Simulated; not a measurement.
# CsAg2Se4Sb, r2SCAN: a self-consistent calculation at fixed positions

Program: an electronic-structure code (development build), plane waves with its own PAW datasets. The cell is a known structure type with other elements put in, then strained and with its atoms displaced. It was generated, and needn't be a real material.

## Input

Lengths are in Å, energies in eV and positions fractional. Keys for the starting density, mixing and convergence are left out.

```yaml
crystal:
  lattice:
    - [-3.567763, 3.495242, 4.374908]
    - [3.561504, -3.42888, 4.315644]
    - [3.523228, 3.384345, -4.320752]
  atoms:
    - { symbol: Cs, position: [0.98135, 0.979637, 0.001457] }
    - { symbol: Ag, position: [0.726201, 0.273148, 0.470609] }
    - { symbol: Ag, position: [0.20232, 0.741026, 0.478215] }
    - { symbol: Se, position: [0.813323, 0.393723, 0.94547] }
    - { symbol: Se, position: [0.513387, 0.557799, 0.388848] }
    - { symbol: Se, position: [0.468608, 0.883224, 0.023864] }
    - { symbol: Se, position: [0.124361, 0.123885, 0.580636] }
    - { symbol: Sb, position: [0.489553, 0.475023, 0.981013] }
kpoints:
  mp_grid: { grid: [4, 4, 4], shift: [0.5, 0.0, 0.0] }
magnetization:
  spin_polarized: false
scf:
  occupations: { method: gaussian, width: 0.1387 }
  lower_state_search: "off"
hamiltonian:
  pseudopotentials: { kind: paw }
  xc: r2scan
basis:
  ecutwfc: 500
```

## Result

- Free energy: -49307.7820 eV per cell, -6163.4728 eV per atom (its zero depends on the PAW datasets)
- Energy extrapolated to zero smearing: -49307.7820 eV per cell
- Valence electrons: 126
- k-points at the start of the run: 32
- Spin: not polarised

Electrons near each atom are the smooth valence density's integral over a sphere (radii in Å: Cs 1.40, Ag 1.40, Se 1.40, Sb 1.40). The spheres may overlap, only waves up to 11 Å⁻¹ are summed, and the values aren't ionic charges.

| Atom | Electrons |
|---|---|
| Cs 1 | 6.78 |
| Ag 2 | 18.11 |
| Ag 3 | 18.02 |
| Se 4 | 15.20 |
| Se 5 | 15.18 |
| Se 6 | 15.11 |
| Se 7 | 15.22 |
| Sb 8 | 13.30 |

Long-wave Fourier components of the smooth valence density, as its integral over the cell times exp(-iG·r), in electrons:

| h k l | d, Å | Re | Im |
|---|---|---|---|
| 1 0 -1 | 5.494 | -16.6 | 0.72 |
| 0 1 0 | 5.487 | -12.9 | -5.12 |
| 1 0 0 | 5.434 | -16.0 | 1.94 |
| 0 1 -1 | 5.353 | -13.1 | -2.56 |
| 1 -1 0 | 4.967 | -10.4 | -5.60 |
| 0 0 1 | 4.904 | -10.3 | -3.41 |
| 1 1 -1 | 4.345 | -33.1 | 0.56 |
| 1 -1 -1 | 3.542 | -2.97 | 2.65 |
| 1 -1 1 | 3.439 | 4.70 | 6.32 |
| 2 0 -1 | 3.290 | 30.1 | 43.8 |
| 1 1 0 | 3.269 | 45.1 | -29.2 |
| 0 2 -1 | 3.251 | 36.1 | 38.6 |
| 1 1 -2 | 3.236 | 36.5 | -41.1 |
| 2 -1 -1 | 2.982 | 3.24 | -13.0 |

This state isn't known to be the ground state.
